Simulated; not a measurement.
# Ta4O10, r2SCAN: a self-consistent calculation at fixed positions

Program: an electronic-structure code (development build), plane waves with its own PAW datasets. The cell is strained, with displaced atoms. It was generated, and needn't be a real material.

## Input

Lengths are in Å, energies in eV and positions fractional. Keys for the starting density, mixing and convergence are left out.

```yaml
crystal:
  lattice:
    - [6.4427337, 2.43074434, 0.05420266]
    - [6.35416653, -2.19744649, 0.10581026]
    - [1.29613843, 0.081813, -5.44534358]
  atoms:
    - { symbol: Ta, position: [0.4023855, 0.88792568, 0.7284909] }
    - { symbol: Ta, position: [0.0787656, 0.62015769, 0.7788519] }
    - { symbol: Ta, position: [0.57718747, 0.12920488, 0.27958958] }
    - { symbol: Ta, position: [0.92104798, 0.3585283, 0.22345734] }
    - { symbol: O, position: [0.09972209, 0.88860697, 0.7611632] }
    - { symbol: O, position: [0.91077449, 0.09521816, 0.22092813] }
    - { symbol: O, position: [0.46492697, 0.29471795, 0.01608203] }
    - { symbol: O, position: [0.67326531, 0.54262626, 0.50027948] }
    - { symbol: O, position: [0.56281698, 0.6752498, 0.99148722] }
    - { symbol: O, position: [0.33027661, 0.43058966, 0.52308434] }
    - { symbol: O, position: [0.73919613, 0.85828898, 0.62664356] }
    - { symbol: O, position: [0.13567607, 0.23775194, 0.8648088] }
    - { symbol: O, position: [0.26776197, 0.1272796, 0.35376811] }
    - { symbol: O, position: [0.8829453, 0.7052252, 0.15760033] }
kpoints:
  mp_grid: { grid: [4, 4, 4], shift: [0.5, 0.0, 0.5] }
magnetization:
  spin_polarized: false
scf:
  occupations: { method: fermi_dirac }
  lower_state_search: "off"
hamiltonian:
  pseudopotentials: { kind: paw }
  xc: r2scan
basis:
  ecutwfc: 500
```

## Result

- Free energy: -45475.6884 eV per cell, -3248.2635 eV per atom (its zero depends on the PAW datasets)
- Energy extrapolated to zero smearing: -45475.6884 eV per cell
- Valence electrons: 112
- k-points at the start of the run: 32
- Spin: not polarised

Electrons near each atom are the smooth valence density's integral over a sphere (radii in Å: Ta 1.40, O 0.95). The spheres may overlap, only waves up to 11 Å⁻¹ are summed, and the values aren't ionic charges.

| Atom | Electrons |
|---|---|
| Ta 1 | 12.79 |
| Ta 2 | 12.38 |
| Ta 3 | 12.77 |
| Ta 4 | 12.54 |
| O 5 | 5.78 |
| O 6 | 5.83 |
| O 7 | 6.09 |
| O 8 | 5.90 |
| O 9 | 5.97 |
| O 10 | 6.02 |
| O 11 | 5.94 |
| O 12 | 6.03 |
| O 13 | 5.95 |
| O 14 | 5.86 |

Long-wave Fourier components of the smooth valence density, as its integral over the cell times exp(-iG·r), in electrons:

| h k l | d, Å | Re | Im |
|---|---|---|---|
| 1 1 0 | 6.241 | -14.9 | -1.46 |
| 0 0 1 | 5.460 | 1.12 | -0.29 |
| 1 1 1 | 4.643 | 1.13 | -1.17 |
| 1 0 0 | 4.382 | 0.73 | -0.61 |
| 0 1 0 | 4.293 | 1.42 | -2.03 |
| 1 1 -1 | 3.725 | 1.19 | -1.90 |
| 1 0 1 | 3.594 | 24.5 | -0.51 |
| 0 1 1 | 3.468 | -26.3 | -0.78 |
| 0 1 -1 | 3.289 | 22.4 | -0.59 |
| 1 0 -1 | 3.265 | -12.6 | 0.06 |
| 2 1 0 | 3.143 | 3.11 | -0.42 |
| 2 2 0 | 3.120 | -27.2 | -2.31 |
| 1 2 0 | 3.046 | 2.62 | -1.65 |
| 2 2 1 | 3.007 | -1.72 | 0.80 |

This state isn't known to be the ground state.
